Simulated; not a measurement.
# PbS4Cd, a composed functional: a self-consistent calculation at fixed positions

Program: an electronic-structure code (development build), plane waves with its own PAW datasets. The cell is a known structure type with other elements put in, then strained and with its atoms displaced. It was generated, and needn't be a real material.

## Input

Lengths are in Å, energies in eV and positions fractional. Keys for the starting density, mixing and convergence are left out.

```yaml
crystal:
  lattice:
    - [0.12211, 0.003047, 4.264872]
    - [5.476469, -5.775072, 2.29027]
    - [5.443424, 5.864137, -1.966524]
  atoms:
    - { symbol: Pb, position: [0.019816, 0.003668, 0.995663] }
    - { symbol: S, position: [0.415375, 0.003889, 0.270596] }
    - { symbol: S, position: [0.555939, 0.277426, 0.981203] }
    - { symbol: S, position: [0.14835, 0.988331, 0.705203] }
    - { symbol: S, position: [0.852073, 0.734901, 0.006319] }
    - { symbol: Cd, position: [0.737419, 0.50439, 0.488795] }
kpoints:
  mp_grid: { grid: [5, 3, 3], shift: [0.5, 0.5, 0.0] }
magnetization:
  spin_polarized: false
scf:
  occupations: { method: methfessel_paxton, width: 0.0249 }
  lower_state_search: "off"
hamiltonian:
  pseudopotentials: { kind: paw }
  xc: { exchange: { pbe: 0.44, slater: 0.56 }, correlation: pbe }
basis:
  ecutwfc: 420
```

## Result

- Free energy: -23318.8590 eV per cell, -3886.4765 eV per atom (its zero depends on the PAW datasets)
- Energy extrapolated to zero smearing: -23318.8586 eV per cell
- Valence electrons: 58
- k-points at the start of the run: 23
- Spin: not polarised

Electrons near each atom are the smooth valence density's integral over a sphere (radii in Å: Pb 1.40, S 1.32, Cd 1.40). The spheres may overlap, only waves up to 11 Å⁻¹ are summed, and the values aren't ionic charges.

| Atom | Electrons |
|---|---|
| Pb 1 | 12.05 |
| S 2 | 4.92 |
| S 3 | 4.92 |
| S 4 | 4.90 |
| S 5 | 4.90 |
| Cd 6 | 18.46 |

Long-wave Fourier components of the smooth valence density, as its integral over the cell times exp(-iG·r), in electrons:

| h k l | d, Å | Re | Im |
|---|---|---|---|
| 0 0 1 | 8.022 | 2.44 | -0.70 |
| 0 1 0 | 7.897 | 3.13 | 0.53 |
| 0 1 -1 | 5.821 | 25.3 | -2.11 |
| 0 1 1 | 5.453 | 25.6 | 0.55 |
| 1 1 0 | 4.048 | 8.08 | -16.5 |
| 0 0 2 | 4.011 | 25.4 | 2.22 |
| 1 0 0 | 4.001 | 5.81 | 13.8 |
| 1 1 -1 | 3.999 | 7.35 | 14.2 |
| 0 2 0 | 3.948 | 24.9 | -0.36 |
| 1 0 -1 | 3.892 | 6.95 | -16.3 |
| 0 1 -2 | 3.674 | -14.2 | 2.85 |
| 0 2 -1 | 3.638 | -13.1 | 1.99 |
| 0 1 2 | 3.486 | -11.6 | -2.38 |
| 0 2 1 | 3.454 | -14.1 | -0.38 |

This state isn't known to be the ground state.
